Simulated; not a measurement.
# Hg4Br4S4Cu4, r2SCAN: a self-consistent calculation at fixed positions

Program: an electronic-structure code (development build), plane waves with its own PAW datasets. The cell is strained, with displaced atoms. It was generated, and needn't be a real material.

## Input

Lengths are in Å, energies in eV and positions fractional. Keys for the starting density, mixing and convergence are left out.

```yaml
crystal:
  lattice:
    - [9.611891, 0.019901, 0.117931]
    - [0.01826, 8.757857, -0.087098]
    - [0.048756, -0.039244, 4.078933]
  atoms:
    - { symbol: Hg, position: [0.248499, 0.232146, 0.505574] }
    - { symbol: Hg, position: [0.750883, 0.779961, 0.500376] }
    - { symbol: Br, position: [0.249258, 0.976858, 0.981264] }
    - { symbol: Br, position: [0.747989, 0.02148, 0.999122] }
    - { symbol: Hg, position: [0.505703, 0.500286, 0.494669] }
    - { symbol: Hg, position: [0.008605, 0.504593, 0.50186] }
    - { symbol: S, position: [0.487943, 0.238904, 0.516094] }
    - { symbol: S, position: [0.517399, 0.757008, 0.486013] }
    - { symbol: S, position: [0.984756, 0.763961, 0.485811] }
    - { symbol: S, position: [0.008745, 0.236829, 0.517947] }
    - { symbol: Br, position: [0.247168, 0.537465, 0.995432] }
    - { symbol: Br, position: [0.753897, 0.463548, 0.992678] }
    - { symbol: Cu, position: [0.579985, 0.218184, 0.013123] }
    - { symbol: Cu, position: [0.425102, 0.792073, 0.009885] }
    - { symbol: Cu, position: [0.069148, 0.789555, 0.992063] }
    - { symbol: Cu, position: [0.929571, 0.2051, 0.010086] }
kpoints:
  mp_grid: { grid: [2, 2, 5], shift: [0.0, 0.0, 0.0] }
magnetization:
  spin_polarized: false
scf:
  occupations: { method: fermi_dirac }
  lower_state_search: "off"
hamiltonian:
  pseudopotentials: { kind: paw }
  xc: r2scan
basis:
  ecutwfc: 500
```

## Result

- Free energy: -96635.6883 eV per cell, -6039.7305 eV per atom (its zero depends on the PAW datasets)
- Energy extrapolated to zero smearing: -96635.6882 eV per cell
- Valence electrons: 208
- k-points at the start of the run: 12
- Spin: not polarised

Electrons near each atom are the smooth valence density's integral over a sphere (radii in Å: Hg 1.40, Br 1.40, S 1.32, Cu 1.40). The spheres may overlap, only waves up to 11 Å⁻¹ are summed, and the values aren't ionic charges.

| Atom | Electrons |
|---|---|
| Hg 1 | 18.76 |
| Hg 2 | 18.83 |
| Br 3 | 6.23 |
| Br 4 | 6.24 |
| Hg 5 | 18.80 |
| Hg 6 | 18.74 |
| S 7 | 5.67 |
| S 8 | 5.75 |
| S 9 | 5.76 |
| S 10 | 5.68 |
| Br 11 | 6.12 |
| Br 12 | 6.13 |
| Cu 13 | 18.70 |
| Cu 14 | 18.68 |
| Cu 15 | 18.72 |
| Cu 16 | 18.75 |

Long-wave Fourier components of the smooth valence density, as its integral over the cell times exp(-iG·r), in electrons:

| h k l | d, Å | Re | Im |
|---|---|---|---|
| 1 0 0 | 9.610 | 1.29 | 0.71 |
| 0 1 0 | 8.757 | -12.1 | 0.36 |
| 1 1 0 | 6.487 | -0.50 | 2.09 |
| 1 -1 0 | 6.458 | 2.99 | 0.93 |
| 2 0 0 | 4.805 | 37.7 | -3.52 |
| 0 2 0 | 4.378 | -55.4 | 2.15 |
| 2 1 0 | 4.220 | -26.7 | 5.22 |
| 2 -1 0 | 4.204 | -22.4 | 2.26 |
| 0 0 1 | 4.077 | 6.32 | -1.35 |
| 1 2 0 | 3.991 | 3.38 | -3.66 |
| 1 -2 0 | 3.978 | -3.02 | 2.58 |
| 1 0 1 | 3.787 | 2.57 | 3.14 |
| 0 1 -1 | 3.724 | 39.5 | -0.28 |
| 1 0 -1 | 3.721 | -1.30 | -1.96 |

This state isn't known to be the ground state.
